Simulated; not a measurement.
# Ni2B2Co2Pt6, r2SCAN: a self-consistent calculation at fixed positions

Program: an electronic-structure code (development build), plane waves with its own PAW datasets. The cell is a stack of two films. It was generated, and needn't be a real material.

## Input

Lengths are in Å, energies in eV and positions fractional. Keys for the starting density, mixing and convergence are left out.

```yaml
crystal:
  lattice:
    - [3.838489, 0.004697, -0.003104]
    - [0.004089, 3.352613, -0.016292]
    - [-0.009174, -0.055307, 11.378612]
  atoms:
    - { symbol: Ni, position: [0.708364, 0.358985, 0.190093] }
    - { symbol: Ni, position: [0.155721, 0.883018, 0.133344] }
    - { symbol: B, position: [0.839597, 0.31548, 0.021776] }
    - { symbol: B, position: [0.680216, 0.912284, 0.069146] }
    - { symbol: Co, position: [0.000777, 0.791868, 0.519787] }
    - { symbol: Co, position: [0.003815, 0.831147, 0.891926] }
    - { symbol: Pt, position: [0.507352, 0.282318, 0.500056] }
    - { symbol: Pt, position: [0.505288, 0.305438, 0.892493] }
    - { symbol: Pt, position: [0.057524, 0.289864, 0.328814] }
    - { symbol: Pt, position: [0.988017, 0.237938, 0.706674] }
    - { symbol: Pt, position: [0.516904, 0.76189, 0.330959] }
    - { symbol: Pt, position: [0.455335, 0.711733, 0.697791] }
kpoints:
  mp_grid: { grid: [5, 5, 2], shift: [0.5, 0.5, 0.0] }
magnetization:
  spin_polarized: false
scf:
  occupations: { method: fermi_dirac }
  lower_state_search: "off"
hamiltonian:
  pseudopotentials: { kind: paw }
  xc: r2scan
basis:
  ecutwfc: 500
```

## Result

- Free energy: -97481.6543 eV per cell, -8123.4712 eV per atom (its zero depends on the PAW datasets)
- Energy extrapolated to zero smearing: -97481.4322 eV per cell
- Valence electrons: 184
- k-points at the start of the run: 26
- Spin: not polarised

Electrons near each atom are the smooth valence density's integral over a sphere (radii in Å: Ni 1.38, B 1.15, Co 1.39, Pt 1.40). The spheres may overlap, only waves up to 11 Å⁻¹ are summed, and the values aren't ionic charges.

| Atom | Electrons |
|---|---|
| Ni 1 | 18.95 |
| Ni 2 | 17.94 |
| B 3 | 3.41 |
| B 4 | 3.19 |
| Co 5 | 16.84 |
| Co 6 | 16.92 |
| Pt 7 | 17.33 |
| Pt 8 | 17.36 |
| Pt 9 | 17.73 |
| Pt 10 | 17.34 |
| Pt 11 | 17.67 |
| Pt 12 | 17.36 |

Long-wave Fourier components of the smooth valence density, as its integral over the cell times exp(-iG·r), in electrons:

| h k l | d, Å | Re | Im |
|---|---|---|---|
| 0 0 1 | 11.378 | -10.6 | -4.98 |
| 0 0 2 | 5.689 | -14.9 | 4.88 |
| 1 0 0 | 3.838 | 6.33 | 0.04 |
| 0 0 3 | 3.793 | -15.3 | 9.97 |
| 1 0 -1 | 3.639 | 0.60 | 0.60 |
| 1 0 1 | 3.635 | 9.79 | 3.09 |
| 0 1 0 | 3.353 | 1.80 | -0.57 |
| 0 1 -1 | 3.224 | 11.0 | -2.02 |
| 0 1 1 | 3.207 | 2.50 | 2.04 |
| 1 0 -2 | 3.184 | 2.79 | 3.89 |
| 1 0 2 | 3.180 | 2.39 | -9.39 |
| 0 1 -2 | 2.901 | 4.79 | 11.9 |
| 0 1 2 | 2.876 | 13.5 | 4.72 |
| 0 0 4 | 2.845 | -12.0 | 18.2 |

This state isn't known to be the ground state.
